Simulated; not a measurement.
# B4Ce2Pb4, PBE: a self-consistent calculation at fixed positions

Program: an electronic-structure code (development build), plane waves with its own PAW datasets. The cell is a known structure type with other elements put in, at an estimated volume. It was generated, and needn't be a real material.

## Input

Lengths are in Å, energies in eV and positions fractional. Keys for the starting density, mixing and convergence are left out.

```yaml
crystal:
  lattice:
    - [6.60531725, 0.0, 0.0]
    - [0.0, 6.60531725, 0.0]
    - [0.0, 0.0, 4.73007521]
  atoms:
    - { symbol: B, position: [0.3608, 0.8608, 0.5] }
    - { symbol: B, position: [0.1392, 0.3608, 0.5] }
    - { symbol: B, position: [0.6392, 0.1392, 0.5] }
    - { symbol: B, position: [0.8608, 0.6392, 0.5] }
    - { symbol: Ce, position: [0.0, 0.0, 0.0] }
    - { symbol: Ce, position: [0.5, 0.5, 0.0] }
    - { symbol: Pb, position: [0.1605, 0.6605, 0.5] }
    - { symbol: Pb, position: [0.3395, 0.1605, 0.5] }
    - { symbol: Pb, position: [0.8395, 0.3395, 0.5] }
    - { symbol: Pb, position: [0.6605, 0.8395, 0.5] }
kpoints:
  mp_grid: { grid: [3, 3, 4], shift: [0.5, 0.5, 0.0] }
magnetization:
  spin_polarized: false
scf:
  occupations: { method: fermi_dirac }
hamiltonian:
  pseudopotentials: { kind: paw }
  xc: pbe
basis:
  ecutwfc: 420
```

## Result

- Free energy: -61379.3274 eV per cell, -6137.9327 eV per atom (its zero depends on the PAW datasets)
- Energy extrapolated to zero smearing: -61378.9981 eV per cell
- Valence electrons: 92
- k-points at the start of the run: 9
- Spin: not polarised

Electrons near each atom are the smooth valence density's integral over a sphere (radii in Å: B 1.15, Ce 1.40, Pb 1.40). The spheres may overlap, only waves up to 11 Å⁻¹ are summed, and the values aren't ionic charges.

| Atom | Electrons |
|---|---|
| B 1 | 3.64 |
| B 2 | 3.64 |
| B 3 | 3.64 |
| B 4 | 3.64 |
| Ce 5 | 9.30 |
| Ce 6 | 9.30 |
| Pb 7 | 13.06 |
| Pb 8 | 13.06 |
| Pb 9 | 13.06 |
| Pb 10 | 13.06 |

Long-wave Fourier components of the smooth valence density, as its integral over the cell times exp(-iG·r), in electrons:

| h k l | d, Å | Re | Im |
|---|---|---|---|
| 0 0 1 | 4.730 | -35.8 | 0.00 |
| 1 1 0 | 4.671 | -0.34 | 0.00 |
| 1 -1 0 | 4.671 | -0.34 | 0.00 |
| 1 1 1 | 3.324 | 22.9 | 0.00 |
| 1 1 -1 | 3.324 | 22.9 | 0.00 |
| 1 -1 1 | 3.324 | 22.9 | 0.00 |
| 1 -1 -1 | 3.324 | 22.9 | 0.00 |
| 0 2 0 | 3.303 | -5.00 | 0.00 |
| 2 0 0 | 3.303 | -5.00 | 0.00 |
| 1 2 0 | 2.954 | -18.0 | 0.00 |
| 1 -2 0 | 2.954 | 18.0 | 0.00 |
| 2 1 0 | 2.954 | 18.0 | 0.00 |
| 2 -1 0 | 2.954 | -18.0 | 0.00 |
| 0 2 1 | 2.708 | 20.2 | 0.00 |

This state isn't known to be the ground state.
